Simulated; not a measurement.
# K3Ca2C4O12, a composed functional: a self-consistent calculation at fixed positions

Program: an electronic-structure code (development build), plane waves with its own PAW datasets. The cell is a crystal's, with a point defect. It was generated, and needn't be a real material.

## Input

Lengths are in Å, energies in eV and positions fractional. Keys for the starting density, mixing and convergence are left out.

```yaml
crystal:
  lattice:
    - [5.21357, 3.201216, -5.633648]
    - [-2.640697, 4.658662, -0.103733]
    - [2.878961, 1.555849, 5.85287]
  atoms:
    - { symbol: K, position: [0.275096, 0.506557, 0.908123] }
    - { symbol: K, position: [0.795306, 0.992522, 0.423689] }
    - { symbol: K, position: [0.20866, 0.005002, 0.587112] }
    - { symbol: Ca, position: [8.0e-06, 0.022646, 0.994196] }
    - { symbol: Ca, position: [0.507933, 0.499414, 0.505648] }
    - { symbol: C, position: [0.407606, 0.988612, 0.168434] }
    - { symbol: C, position: [0.90401, 0.508229, 0.665066] }
    - { symbol: C, position: [0.086628, 0.484145, 0.312192] }
    - { symbol: C, position: [0.593935, 0.996957, 0.82348] }
    - { symbol: O, position: [0.480488, 0.773269, 0.243721] }
    - { symbol: O, position: [0.991193, 0.297191, 0.739616] }
    - { symbol: O, position: [0.480132, 0.204923, 0.255435] }
    - { symbol: O, position: [0.978508, 0.695842, 0.744887] }
    - { symbol: O, position: [0.267291, 0.015998, 0.027914] }
    - { symbol: O, position: [0.768173, 0.485267, 0.534002] }
    - { symbol: O, position: [0.023591, 0.727512, 0.266808] }
    - { symbol: O, position: [0.506597, 0.22028, 0.76377] }
    - { symbol: O, position: [0.235508, 0.501764, 0.476206] }
    - { symbol: O, position: [0.719628, 0.006341, 0.952532] }
    - { symbol: O, position: [0.022957, 0.295068, 0.268018] }
    - { symbol: O, position: [0.514548, 0.788733, 0.750195] }
kpoints:
  mp_grid: { grid: [3, 4, 3], shift: [0.0, 0.5, 0.0] }
magnetization:
  spin_polarized: false
scf:
  occupations: { method: fermi_dirac }
  lower_state_search: "off"
hamiltonian:
  pseudopotentials: { kind: paw }
  xc:
    exchange: { pbe: { weight: 1.0, kappa: 0.823, mu: 0.1478 } }
    correlation: lda
total_charge: 1
basis:
  ecutwfc: 420
```

## Result

- Free energy: -16113.9094 eV per cell, -767.3290 eV per atom (its zero depends on the PAW datasets)
- Energy extrapolated to zero smearing: -16113.7434 eV per cell
- Valence electrons: 134
- k-points at the start of the run: 18
- Spin: not polarised

Electrons near each atom are the smooth valence density's integral over a sphere (radii in Å: K 1.40, Ca 1.40, C 1.06, O 0.95). The spheres may overlap, only waves up to 11 Å⁻¹ are summed, and the values aren't ionic charges.

| Atom | Electrons |
|---|---|
| K 1 | 7.88 |
| K 2 | 7.85 |
| K 3 | 7.88 |
| Ca 4 | 8.61 |
| Ca 5 | 8.77 |
| C 6 | 5.28 |
| C 7 | 5.93 |
| C 8 | 5.62 |
| C 9 | 5.79 |
| O 10 | 5.82 |
| O 11 | 5.85 |
| O 12 | 5.77 |
| O 13 | 6.00 |
| O 14 | 5.90 |
| O 15 | 5.98 |
| O 16 | 5.74 |
| O 17 | 5.74 |
| O 18 | 5.71 |
| O 19 | 6.04 |
| O 20 | 6.13 |
| O 21 | 5.83 |

Long-wave Fourier components of the smooth valence density, as its integral over the cell times exp(-iG·r), in electrons:

| h k l | d, Å | Re | Im |
|---|---|---|---|
| 1 0 0 | 8.084 | 2.42 | -8.70 |
| 0 0 1 | 6.520 | -8.19 | 6.18 |
| 1 0 -1 | 5.771 | 6.46 | -6.10 |
| 0 1 0 | 5.351 | 5.83 | -1.63 |
| 1 0 1 | 4.582 | -2.81 | -7.18 |
| 1 1 0 | 4.533 | -3.49 | 4.54 |
| 1 -1 0 | 4.395 | -1.96 | 7.03 |
| 0 1 -1 | 4.174 | 22.6 | 2.79 |
| 0 1 1 | 4.100 | 23.4 | -4.48 |
| 2 0 0 | 4.042 | 21.4 | 1.18 |
| 1 1 -1 | 4.005 | -4.44 | 4.93 |
| 2 0 -1 | 3.860 | 2.09 | 4.63 |
| 1 -1 -1 | 3.848 | -4.57 | 5.58 |
| 1 1 1 | 3.491 | -0.37 | 3.59 |

This state isn't known to be the ground state.
